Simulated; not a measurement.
# Cs2Cl6Sn, PBEsol: a self-consistent calculation at fixed positions

Program: an electronic-structure code (development build), plane waves with its own PAW datasets. The cell is strained, with displaced atoms. It was generated, and needn't be a real material.

## Input

Lengths are in Å, energies in eV and positions fractional. Keys for the starting density, mixing and convergence are left out.

```yaml
crystal:
  lattice:
    - [0.052942, 5.542193, 5.379107]
    - [5.208539, 0.109427, 5.322622]
    - [5.222791, 5.499959, 0.095176]
  atoms:
    - { symbol: Cs, position: [0.2571, 0.250304, 0.236964] }
    - { symbol: Cs, position: [0.758278, 0.747646, 0.752355] }
    - { symbol: Cl, position: [0.73474, 0.266703, 0.24028] }
    - { symbol: Cl, position: [0.239753, 0.750867, 0.24544] }
    - { symbol: Cl, position: [0.242603, 0.769275, 0.759196] }
    - { symbol: Cl, position: [0.772667, 0.225186, 0.76919] }
    - { symbol: Cl, position: [0.238737, 0.238231, 0.762469] }
    - { symbol: Cl, position: [0.771288, 0.747756, 0.234071] }
    - { symbol: Sn, position: [0.984784, 0.017311, 0.007077] }
kpoints:
  mp_grid: { grid: [3, 3, 3], shift: [0.0, 0.0, 0.0] }
magnetization:
  spin_polarized: false
scf:
  occupations: { method: fermi_dirac }
  lower_state_search: "off"
hamiltonian:
  pseudopotentials: { kind: paw }
  xc: pbesol
basis:
  ecutwfc: 420
```

## Result

- Free energy: -23499.5972 eV per cell, -2611.0664 eV per atom (its zero depends on the PAW datasets)
- Energy extrapolated to zero smearing: -23499.5972 eV per cell
- Valence electrons: 74
- k-points at the start of the run: 14
- Spin: not polarised

Electrons near each atom are the smooth valence density's integral over a sphere (radii in Å: Cs 1.40, Cl 1.28, Sn 1.40). The spheres may overlap, only waves up to 11 Å⁻¹ are summed, and the values aren't ionic charges.

| Atom | Electrons |
|---|---|
| Cs 1 | 6.67 |
| Cs 2 | 6.67 |
| Cl 3 | 6.15 |
| Cl 4 | 6.13 |
| Cl 5 | 6.15 |
| Cl 6 | 6.18 |
| Cl 7 | 6.16 |
| Cl 8 | 6.14 |
| Sn 9 | 12.06 |

Long-wave Fourier components of the smooth valence density, as the integral over the cell of the density times exp(-iG·r), in electrons:

| h k l | d, Å | Re | Im |
|---|---|---|---|
| 1 1 1 | 6.236 | 14.0 | -0.69 |
| 1 0 0 | 6.153 | 13.9 | 0.92 |
| 0 0 1 | 6.092 | 15.0 | -0.52 |
| 0 1 0 | 6.071 | 13.0 | -1.08 |
| 1 0 1 | 5.464 | 10.6 | 2.32 |
| 1 1 0 | 5.302 | 10.5 | 0.15 |
| 0 1 1 | 5.189 | 10.3 | 0.02 |
| 2 1 1 | 3.860 | 9.31 | 0.66 |
| 1 1 2 | 3.786 | 9.12 | 0.42 |
| 0 1 -1 | 3.753 | 9.02 | -3.26 |
| 1 -1 0 | 3.740 | 8.94 | 0.12 |
| 1 2 1 | 3.721 | 8.85 | -0.23 |
| 1 0 -1 | 3.695 | 8.84 | 0.43 |
| 2 1 2 | 3.310 | 8.98 | 0.21 |

This state isn't known to be the ground state.
